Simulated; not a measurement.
# Pb2Se2SnLi2Au, a composed functional: a self-consistent calculation at fixed positions

Program: an electronic-structure code (development build), plane waves with its own PAW datasets. The cell is a stack of two films. It was generated, and needn't be a real material.

## Input

Lengths are in Å, energies in eV and positions fractional. Keys for the starting density, mixing and convergence are left out.

```yaml
crystal:
  lattice:
    - [4.47631, -0.024044, -0.070111]
    - [2.217332, 3.924927, -0.00688]
    - [-0.176536, 0.081918, 11.429255]
  atoms:
    - { symbol: Pb, position: [0.161388, 0.30341, 0.242929] }
    - { symbol: Pb, position: [0.492192, 0.659113, 0.525026] }
    - { symbol: Se, position: [0.405785, 0.725133, 0.066657] }
    - { symbol: Se, position: [0.819296, 0.976734, 0.362766] }
    - { symbol: Sn, position: [0.257868, 0.110421, 0.942907] }
    - { symbol: Li, position: [0.639905, 0.427608, 0.750411] }
    - { symbol: Li, position: [0.338775, 0.055552, 0.670343] }
    - { symbol: Au, position: [0.036532, 0.730052, 0.845867] }
kpoints:
  mp_grid: { grid: [5, 5, 2], shift: [0.5, 0.0, 0.5] }
magnetization:
  spin_polarized: false
scf:
  occupations: { method: fermi_dirac }
  lower_state_search: "off"
hamiltonian:
  pseudopotentials: { kind: paw }
  xc:
    exchange: { pbe: { weight: 1.0, kappa: 0.604, mu: 0.2548 } }
    correlation: pbesol
basis:
  ecutwfc: 420
```

## Result

- Free energy: -54590.2474 eV per cell, -6823.7809 eV per atom (its zero depends on the PAW datasets)
- Energy extrapolated to zero smearing: -54590.1871 eV per cell
- Valence electrons: 99
- k-points at the start of the run: 25
- Spin: not polarised

Electrons near each atom are the smooth valence density's integral over a sphere (radii in Å: Pb 1.40, Se 1.40, Sn 1.40, Li 1.40, Au 1.40). The spheres may overlap, only waves up to 11 Å⁻¹ are summed, and the values aren't ionic charges.

| Atom | Electrons |
|---|---|
| Pb 1 | 11.91 |
| Pb 2 | 11.99 |
| Se 3 | 15.42 |
| Se 4 | 14.92 |
| Sn 5 | 12.74 |
| Li 6 | 2.72 |
| Li 7 | 2.80 |
| Au 8 | 17.90 |

Long-wave Fourier components of the smooth valence density, as its integral over the cell times exp(-iG·r), in electrons:

| h k l | d, Å | Re | Im |
|---|---|---|---|
| 0 0 1 | 11.424 | 13.1 | -4.11 |
| 0 0 2 | 5.712 | 5.92 | 19.9 |
| 0 1 0 | 3.937 | 8.29 | 19.6 |
| 1 0 0 | 3.908 | 1.34 | -17.2 |
| 1 1 0 | 3.873 | 3.59 | -2.10 |
| 0 0 3 | 3.808 | -1.96 | 4.44 |
| 0 1 1 | 3.738 | -11.1 | -0.88 |
| 1 0 -1 | 3.736 | 0.13 | -26.0 |
| 0 1 -1 | 3.706 | 10.9 | 9.70 |
| 1 1 -1 | 3.690 | -2.29 | -9.86 |
| 1 0 1 | 3.659 | 8.00 | -20.4 |
| 1 1 1 | 3.646 | -6.94 | -4.07 |
| 1 0 -2 | 3.277 | -13.3 | -31.6 |
| 0 1 2 | 3.263 | 1.74 | 29.4 |

This state isn't known to be the ground state.
